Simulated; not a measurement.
# Pb2Te4Cd2, a composed functional: a self-consistent calculation at fixed positions

Program: an electronic-structure code (development build), plane waves with its own PAW datasets. The cell is a known structure type with other elements put in, at an estimated volume. It was generated, and needn't be a real material.

## Input

Lengths are in Å, energies in eV and positions fractional. Keys for the starting density, mixing and convergence are left out.

```yaml
crystal:
  lattice:
    - [0.0, 6.639628, 0.0]
    - [6.639628, 0.0, 0.0]
    - [3.319814, 3.319814, -6.484962]
  atoms:
    - { symbol: Pb, position: [0.5, 0.5, 0.0] }
    - { symbol: Pb, position: [0.25, 0.75, 0.5] }
    - { symbol: Te, position: [0.375, 0.3868, 0.75] }
    - { symbol: Te, position: [0.6132, 0.125, 0.25] }
    - { symbol: Te, position: [0.875, 0.8632, 0.75] }
    - { symbol: Te, position: [0.1368, 0.625, 0.25] }
    - { symbol: Cd, position: [0.0, 0.0, 0.0] }
    - { symbol: Cd, position: [0.75, 0.25, 0.5] }
kpoints:
  mp_grid: { grid: [3, 3, 3], shift: [0.0, 0.0, 0.0] }
magnetization:
  spin_polarized: false
scf:
  occupations: { method: cold, width: 0.177 }
  lower_state_search: "off"
hamiltonian:
  pseudopotentials: { kind: paw }
  xc: { exchange: rpbe, correlation: lyp }
basis:
  ecutwfc: 420
```

## Result

- Free energy: -68270.6610 eV per cell, -8533.8326 eV per atom (its zero depends on the PAW datasets)
- Energy extrapolated to zero smearing: -68270.6610 eV per cell
- Valence electrons: 132
- k-points at the start of the run: 6
- Spin: not polarised

Electrons near each atom are the smooth valence density's integral over a sphere (radii in Å: Pb 1.40, Te 1.40, Cd 1.40). The spheres may overlap, only waves up to 11 Å⁻¹ are summed, and the values aren't ionic charges.

| Atom | Electrons |
|---|---|
| Pb 1 | 12.20 |
| Pb 2 | 12.20 |
| Te 3 | 14.25 |
| Te 4 | 14.25 |
| Te 5 | 14.25 |
| Te 6 | 14.25 |
| Cd 7 | 18.67 |
| Cd 8 | 18.67 |

Long-wave Fourier components of the smooth valence density, as its integral over the cell times exp(-iG·r), in electrons:

| h k l | d, Å | Re | Im |
|---|---|---|---|
| 0 1 0 | 5.910 | 4.77 | -4.77 |
| 0 1 1 | 5.910 | 4.77 | 4.77 |
| 1 0 0 | 5.910 | 4.77 | 4.77 |
| 1 0 1 | 5.910 | 4.77 | -4.77 |
| 1 1 0 | 3.803 | 49.0 | 45.0 |
| 1 1 2 | 3.803 | 49.0 | -45.0 |
| 1 -1 1 | 3.803 | 49.0 | 45.0 |
| 1 -1 -1 | 3.803 | 49.0 | -45.0 |
| 0 1 2 | 3.623 | 7.23 | -7.23 |
| 0 1 -1 | 3.623 | 7.23 | 7.23 |
| 1 0 2 | 3.623 | 7.23 | 7.23 |
| 1 0 -1 | 3.623 | 7.23 | -7.23 |
| 0 2 1 | 3.320 | 4.44 | 0.00 |
| 2 0 1 | 3.320 | 4.44 | 0.00 |

This state isn't known to be the ground state.
